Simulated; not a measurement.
# Pd6Pb3RuAs2, r2SCAN +U: a self-consistent calculation at fixed positions

Program: an electronic-structure code (development build), plane waves with its own PAW datasets. The cell is a crystal's, with a point defect. It was generated, and needn't be a real material.

## Input

Lengths are in Å, energies in eV and positions fractional. Keys for the starting density, mixing and convergence are left out.

```yaml
crystal:
  lattice:
    - [5.676909, 3.279278, -0.063781]
    - [5.789577, -3.473987, -0.063325]
    - [0.062261, 0.000386, -5.584445]
  atoms:
    - { symbol: Pd, position: [0.932777, 0.053625, 0.999517] }
    - { symbol: Pd, position: [0.066854, 0.946937, 0.472155] }
    - { symbol: Pb, position: [0.64824, 0.998075, 0.691763] }
    - { symbol: Pb, position: [0.35355, 0.010546, 0.199208] }
    - { symbol: Pb, position: [0.023458, 0.339366, 0.695102] }
    - { symbol: Ru, position: [0.980215, 0.65344, 0.202786] }
    - { symbol: As, position: [0.29507, 0.710462, 0.787959] }
    - { symbol: As, position: [0.692911, 0.307651, 0.292078] }
    - { symbol: Pd, position: [0.42666, 0.344183, 0.995657] }
    - { symbol: Pd, position: [0.56686, 0.662533, 0.511748] }
    - { symbol: Pd, position: [0.669995, 0.573808, 0.005263] }
    - { symbol: Pd, position: [0.346269, 0.406976, 0.491612] }
kpoints:
  mp_grid: { grid: [3, 3, 3], shift: [0.0, 0.5, 0.0] }
magnetization:
  spin_polarized: false
scf:
  occupations: { method: fermi_dirac }
  lower_state_search: "off"
hamiltonian:
  pseudopotentials: { kind: paw }
  xc: r2scan
  hubbard:
    projectors: all-electron-ortho-atomic
    sites: [{ species: Ru, l: d, u_eff: 3.29 }]
basis:
  ecutwfc: 500
```

## Result

- Free energy: -93293.7064 eV per cell, -7774.4755 eV per atom (its zero depends on the PAW datasets)
- Energy extrapolated to zero smearing: -93293.6157 eV per cell
- Valence electrons: 196
- k-points at the start of the run: 14
- Spin: not polarised

Electrons near each atom are the smooth valence density's integral over a sphere (radii in Å: Pd 1.40, Pb 1.40, Ru 1.40, As 1.40). The spheres may overlap, only waves up to 11 Å⁻¹ are summed, and the values aren't ionic charges.

| Atom | Electrons |
|---|---|
| Pd 1 | 17.52 |
| Pd 2 | 17.56 |
| Pb 3 | 12.15 |
| Pb 4 | 12.17 |
| Pb 5 | 12.15 |
| Ru 6 | 14.85 |
| As 7 | 14.59 |
| As 8 | 14.77 |
| Pd 9 | 17.61 |
| Pd 10 | 17.68 |
| Pd 11 | 17.61 |
| Pd 12 | 17.67 |

Eigenvalues of the Hubbard occupation matrices (for one spin):

- Ru 6 4d: 0.32 0.55 0.94 0.95 0.96

Long-wave Fourier components of the smooth valence density, as its integral over the cell times exp(-iG·r), in electrons:

| h k l | d, Å | Re | Im |
|---|---|---|---|
| 0 1 0 | 5.904 | -13.6 | 0.12 |
| 1 0 0 | 5.732 | -13.4 | 0.10 |
| 1 1 0 | 5.730 | 31.8 | 1.56 |
| 0 0 1 | 5.583 | -0.36 | -4.97 |
| 0 1 1 | 4.079 | -6.79 | -7.03 |
| 1 1 1 | 4.044 | 2.52 | 2.27 |
| 0 1 -1 | 4.035 | 3.75 | -8.56 |
| 1 0 1 | 4.023 | 10.8 | 9.18 |
| 1 0 -1 | 3.977 | -5.97 | 17.7 |
| 1 1 -1 | 3.955 | -2.40 | 1.97 |
| 1 -1 0 | 3.375 | 26.9 | -5.24 |
| 1 2 0 | 3.373 | 33.9 | -0.92 |
| 2 1 0 | 3.277 | 25.2 | 0.80 |
| 0 2 0 | 2.952 | 11.7 | 0.45 |

This state isn't known to be the ground state.
